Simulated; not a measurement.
# Zn2GaCuS4Se, a composed functional +U: a self-consistent calculation at fixed positions

Program: an electronic-structure code (development build), plane waves with its own PAW datasets. The cell is a crystal's, with a point defect. It was generated, and needn't be a real material.

## Input

Lengths are in Å, energies in eV and positions fractional. Keys for the starting density, mixing and convergence are left out.

```yaml
crystal:
  lattice:
    - [0.004356, 5.655322, -0.020912]
    - [5.669964, 0.004356, 0.011052]
    - [2.82625, 2.850482, -5.634592]
  atoms:
    - { symbol: Zn, position: [0.757953, 0.252456, 0.500463] }
    - { symbol: Zn, position: [0.255318, 0.752835, 0.496688] }
    - { symbol: Ga, position: [0.997222, 0.011004, 0.995936] }
    - { symbol: Cu, position: [0.493241, 0.495699, 0.994892] }
    - { symbol: S, position: [0.626136, 0.634591, 0.252044] }
    - { symbol: S, position: [0.372395, 0.879905, 0.746644] }
    - { symbol: S, position: [0.124601, 0.121637, 0.253964] }
    - { symbol: S, position: [0.885002, 0.361511, 0.74375] }
    - { symbol: Se, position: [0.011838, 0.503139, 0.063115] }
kpoints:
  mp_grid: { grid: [4, 4, 3], shift: [0.0, 0.0, 0.0] }
magnetization:
  spin_polarized: false
scf:
  occupations: { method: fermi_dirac }
hamiltonian:
  pseudopotentials: { kind: paw }
  xc:
    exchange: { pbe: { weight: 1.0, kappa: 0.63, mu: 0.1935 } }
    correlation: { lda: 1.0 }
  hubbard:
    projectors: all-electron-ortho-atomic
    sites: [{ species: Cu, l: d, u_eff: 4.51 }]
basis:
  ecutwfc: 420
```

## Result

- Free energy: -26264.0002 eV per cell, -2918.2222 eV per atom (its zero depends on the PAW datasets)
- Energy extrapolated to zero smearing: -26263.9558 eV per cell
- Valence electrons: 96
- k-points at the start of the run: 26
- Spin: not polarised

Electrons near each atom are the smooth valence density's integral over a sphere (radii in Å: Zn 1.40, Ga 1.40, Cu 1.40, S 1.32, Se 1.40). The spheres may overlap, only waves up to 11 Å⁻¹ are summed, and the values aren't ionic charges.

| Atom | Electrons |
|---|---|
| Zn 1 | 11.31 |
| Zn 2 | 11.20 |
| Ga 3 | 11.97 |
| Cu 4 | 18.38 |
| S 5 | 5.46 |
| S 6 | 5.43 |
| S 7 | 5.50 |
| S 8 | 5.40 |
| Se 9 | 15.43 |

Eigenvalues of the Hubbard occupation matrices (for one spin):

- Cu 4 3d: 0.98 0.99 0.99 0.99 0.99

Long-wave Fourier components of the smooth valence density, as its integral over the cell times exp(-iG·r), in electrons:

| h k l | d, Å | Re | Im |
|---|---|---|---|
| 0 0 1 | 5.630 | 20.1 | -4.81 |
| 0 1 0 | 5.072 | -19.1 | -1.05 |
| 1 0 1 | 5.069 | 5.92 | -6.79 |
| 0 1 1 | 5.056 | -17.7 | 4.29 |
| 1 0 0 | 5.039 | 8.02 | -1.78 |
| 1 1 1 | 4.007 | -3.77 | 8.82 |
| 1 -1 0 | 4.001 | -5.49 | 2.82 |
| 1 -1 1 | 3.273 | 31.6 | -5.58 |
| 1 1 2 | 3.268 | 34.8 | 22.2 |
| 1 1 0 | 3.261 | 30.5 | -11.5 |
| 1 -1 -1 | 3.249 | 31.5 | 7.81 |
| 1 0 2 | 3.138 | 2.01 | -9.41 |
| 0 1 -1 | 3.135 | -16.9 | -4.91 |
| 0 1 2 | 3.124 | -14.1 | 6.69 |

This state isn't known to be the ground state.
